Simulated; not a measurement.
# Rh2Pb4, HSE06: a self-consistent calculation at fixed positions

Program: an electronic-structure code (development build), plane waves with its own PAW datasets. The cell matches entry 1523056 of the Crystallography Open Database, at 0.991 times its volume per atom.

## Input

Lengths are in Å, energies in eV and positions fractional. Keys for the starting density, mixing and convergence are left out.

```yaml
crystal:
  lattice:
    - [-3.315642, 3.315642, 2.917824]
    - [3.315642, -3.315642, 2.917824]
    - [3.315642, 3.315642, -2.917824]
  atoms:
    - { symbol: Rh, position: [0.25, 0.25, 0.0], spin: 1.0 }
    - { symbol: Rh, position: [0.75, 0.75, 0.0], spin: 1.0 }
    - { symbol: Pb, position: [0.658, 0.158, 0.816], spin: 0.0 }
    - { symbol: Pb, position: [0.158, 0.342, 0.5], spin: 0.0 }
    - { symbol: Pb, position: [0.342, 0.842, 0.184], spin: 0.0 }
    - { symbol: Pb, position: [0.842, 0.658, 0.5], spin: 0.0 }
kpoints:
  mp_grid: { grid: [3, 3, 2], shift: [0, 0, 0] }
magnetization:
  spin_polarized: true
scf:
  occupations: { method: gaussian, width: 0.2433 }
hamiltonian:
  pseudopotentials: { kind: paw }
  xc: hse06
basis:
  ecutwfc: 420
```

## Result

The hybrid ran on the mesh above. Its free energy and density were then corrected to a 4×4×4 mesh, by adding the change that a PBE run showed between the two meshes.

- Free energy: -60450.6593 eV per cell, -10075.1099 eV per atom (its zero depends on the PAW datasets)
- Valence electrons: 90
- Spin: collinear, with every site's spin moment under 0.01 μB

Electrons near each atom are the smooth valence density's integral over a sphere (radii in Å: Rh 1.40, Pb 1.40). The spheres may overlap, only waves up to 11 Å⁻¹ are summed, and the values aren't ionic charges.

| Atom | Electrons |
|---|---|
| Rh 1 | 16.29 |
| Rh 2 | 16.29 |
| Pb 3 | 12.08 |
| Pb 4 | 12.07 |
| Pb 5 | 12.08 |
| Pb 6 | 12.07 |

Long-wave Fourier components of the smooth valence density, as its integral over the cell times exp(-iG·r), in electrons:

| h k l | d, Å | Re | Im |
|---|---|---|---|
| 1 -1 0 | 4.689 | 15.5 | 0.00 |
| 0 0 1 | 4.689 | 15.5 | 0.00 |
| 1 -1 -1 | 3.316 | 10.0 | 0.00 |
| 1 -1 1 | 3.316 | 10.0 | 0.00 |
| 1 1 -1 | 2.918 | 8.03 | 0.00 |
| 0 1 1 | 2.644 | 19.9 | 0.00 |
| 0 1 -2 | 2.644 | -19.9 | 0.00 |
| 1 0 1 | 2.644 | -19.9 | 0.00 |
| 1 0 -2 | 2.644 | 19.9 | 0.00 |
| 1 -2 0 | 2.644 | -19.9 | 0.00 |
| 1 -2 1 | 2.644 | 19.9 | 0.00 |
| 2 -1 0 | 2.644 | 19.9 | 0.00 |
| 2 -1 -1 | 2.644 | -19.9 | 0.00 |
| 0 2 -1 | 2.477 | -25.0 | 0.00 |

This state isn't known to be the ground state.
